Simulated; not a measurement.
# Zr3Bi2, r2SCAN: a self-consistent calculation at fixed positions

Program: an electronic-structure code (development build), plane waves with its own PAW datasets. The cell is a known structure type with other elements put in, at an estimated volume. It was generated, and needn't be a real material.

## Input

Lengths are in Å, energies in eV and positions fractional. Keys for the starting density, mixing and convergence are left out.

```yaml
crystal:
  lattice:
    - [8.135114, 0.0, 0.0]
    - [0.0, 6.748211, 0.0]
    - [0.0, 0.0, 5.485509]
  atoms:
    - { symbol: Zr, position: [0.5, 0.0, 0.0] }
    - { symbol: Bi, position: [0.5, 0.5, 0.5] }
    - { symbol: Zr, position: [0.0, 0.0, 0.5] }
    - { symbol: Bi, position: [0.5, 0.0, 0.5] }
    - { symbol: Zr, position: [0.0, 0.0, 0.0] }
kpoints:
  mp_grid: { grid: [3, 3, 4], shift: [0.0, 0.0, 0.0] }
magnetization:
  spin_polarized: false
scf:
  occupations: { method: fermi_dirac }
  lower_state_search: "off"
hamiltonian:
  pseudopotentials: { kind: paw }
  xc: r2scan
basis:
  ecutwfc: 500
```

## Result

- Free energy: -37397.1537 eV per cell, -7479.4307 eV per atom (its zero depends on the PAW datasets)
- Energy extrapolated to zero smearing: -37397.0155 eV per cell
- Valence electrons: 66
- k-points at the start of the run: 12
- Spin: not polarised

Electrons near each atom are the smooth valence density's integral over a sphere (radii in Å: Zr 1.40, Bi 1.40). The spheres may overlap, only waves up to 11 Å⁻¹ are summed, and the values aren't ionic charges.

| Atom | Electrons |
|---|---|
| Zr 1 | 9.78 |
| Bi 2 | 12.63 |
| Zr 3 | 9.97 |
| Bi 4 | 13.00 |
| Zr 5 | 9.93 |

Long-wave Fourier components of the smooth valence density, as its integral over the cell times exp(-iG·r), in electrons:

| h k l | d, Å | Re | Im |
|---|---|---|---|
| 1 0 0 | 8.135 | -16.5 | 0.00 |
| 0 1 0 | 6.748 | 30.2 | 0.00 |
| 0 0 1 | 5.486 | -14.9 | 0.00 |
| 1 1 0 | 5.194 | 9.17 | 0.00 |
| 1 -1 0 | 5.194 | 9.17 | 0.00 |
| 1 0 1 | 4.548 | 13.8 | 0.00 |
| 1 0 -1 | 4.548 | 13.8 | 0.00 |
| 0 1 1 | 4.257 | 7.88 | 0.00 |
| 0 1 -1 | 4.257 | 7.88 | 0.00 |
| 2 0 0 | 4.068 | 43.5 | 0.00 |
| 1 1 1 | 3.772 | -7.08 | 0.00 |
| 1 1 -1 | 3.772 | -7.08 | 0.00 |
| 1 -1 1 | 3.772 | -7.08 | 0.00 |
| 1 -1 -1 | 3.772 | -7.08 | 0.00 |

This state isn't known to be the ground state.
